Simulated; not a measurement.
# W2Cl8S2, r2SCAN: a self-consistent calculation at fixed positions

Program: an electronic-structure code (development build), plane waves with its own PAW datasets. The cell is strained, with displaced atoms. It was generated, and needn't be a real material.

## Input

Lengths are in Å, energies in eV and positions fractional. Keys for the starting density, mixing and convergence are left out.

```yaml
crystal:
  lattice:
    - [8.444972, -0.041244, 0.031607]
    - [-2.279787, 5.880945, 0.000375]
    - [-1.718148, -0.127197, 6.81829]
  atoms:
    - { symbol: W, position: [0.776157, 0.121638, 0.266893] }
    - { symbol: W, position: [0.191675, 0.846991, 0.739887] }
    - { symbol: Cl, position: [0.510917, 0.078764, 0.250577] }
    - { symbol: Cl, position: [0.460782, 0.921738, 0.712898] }
    - { symbol: Cl, position: [0.075142, 0.132978, 0.363706] }
    - { symbol: Cl, position: [0.927002, 0.864581, 0.674191] }
    - { symbol: S, position: [0.722292, 0.312178, 0.950518] }
    - { symbol: S, position: [0.29661, 0.702749, 0.035932] }
    - { symbol: Cl, position: [0.716169, 0.464824, 0.460631] }
    - { symbol: Cl, position: [0.290857, 0.563605, 0.549185] }
    - { symbol: Cl, position: [0.904922, 0.767626, 0.151656] }
    - { symbol: Cl, position: [0.099741, 0.252899, 0.814615] }
kpoints:
  mp_grid: { grid: [3, 3, 3], shift: [0.5, 0.5, 0.5] }
magnetization:
  spin_polarized: false
scf:
  occupations: { method: fermi_dirac }
  lower_state_search: "off"
hamiltonian:
  pseudopotentials: { kind: paw }
  xc: r2scan
basis:
  ecutwfc: 500
```

## Result

- Free energy: -31270.8124 eV per cell, -2605.9010 eV per atom (its zero depends on the PAW datasets)
- Energy extrapolated to zero smearing: -31270.6923 eV per cell
- Valence electrons: 96
- k-points at the start of the run: 14
- Spin: not polarised

Electrons near each atom are the smooth valence density's integral over a sphere (radii in Å: W 1.40, Cl 1.28, S 1.32). The spheres may overlap, only waves up to 11 Å⁻¹ are summed, and the values aren't ionic charges.

| Atom | Electrons |
|---|---|
| W 1 | 12.14 |
| W 2 | 12.33 |
| Cl 3 | 6.35 |
| Cl 4 | 6.33 |
| Cl 5 | 6.19 |
| Cl 6 | 6.30 |
| S 7 | 4.98 |
| S 8 | 5.13 |
| Cl 9 | 6.11 |
| Cl 10 | 6.13 |
| Cl 11 | 6.07 |
| Cl 12 | 6.10 |

Long-wave Fourier components of the smooth valence density, as the integral over the cell of the density times exp(-iG·r), in electrons:

| h k l | d, Å | Re | Im |
|---|---|---|---|
| 1 0 0 | 7.647 | 10.3 | -0.44 |
| 0 0 1 | 6.825 | -6.02 | 2.07 |
| 0 1 0 | 5.869 | 18.5 | 2.52 |
| 1 0 -1 | 5.801 | -25.3 | -2.70 |
| 1 -1 0 | 5.766 | -14.6 | -0.87 |
| 1 -1 -1 | 4.788 | -13.9 | -1.05 |
| 1 0 1 | 4.592 | 23.5 | 3.80 |
| 0 1 -1 | 4.491 | 17.2 | 2.86 |
| 0 1 1 | 4.410 | -14.4 | -1.33 |
| 1 -1 1 | 4.100 | 1.61 | -1.19 |
| 1 1 0 | 4.010 | 18.7 | 1.66 |
| 2 -1 0 | 3.912 | 24.4 | 0.02 |
| 2 0 0 | 3.823 | -12.5 | -0.71 |
| 2 -1 -1 | 3.779 | 1.31 | -1.14 |

This state isn't known to be the ground state.
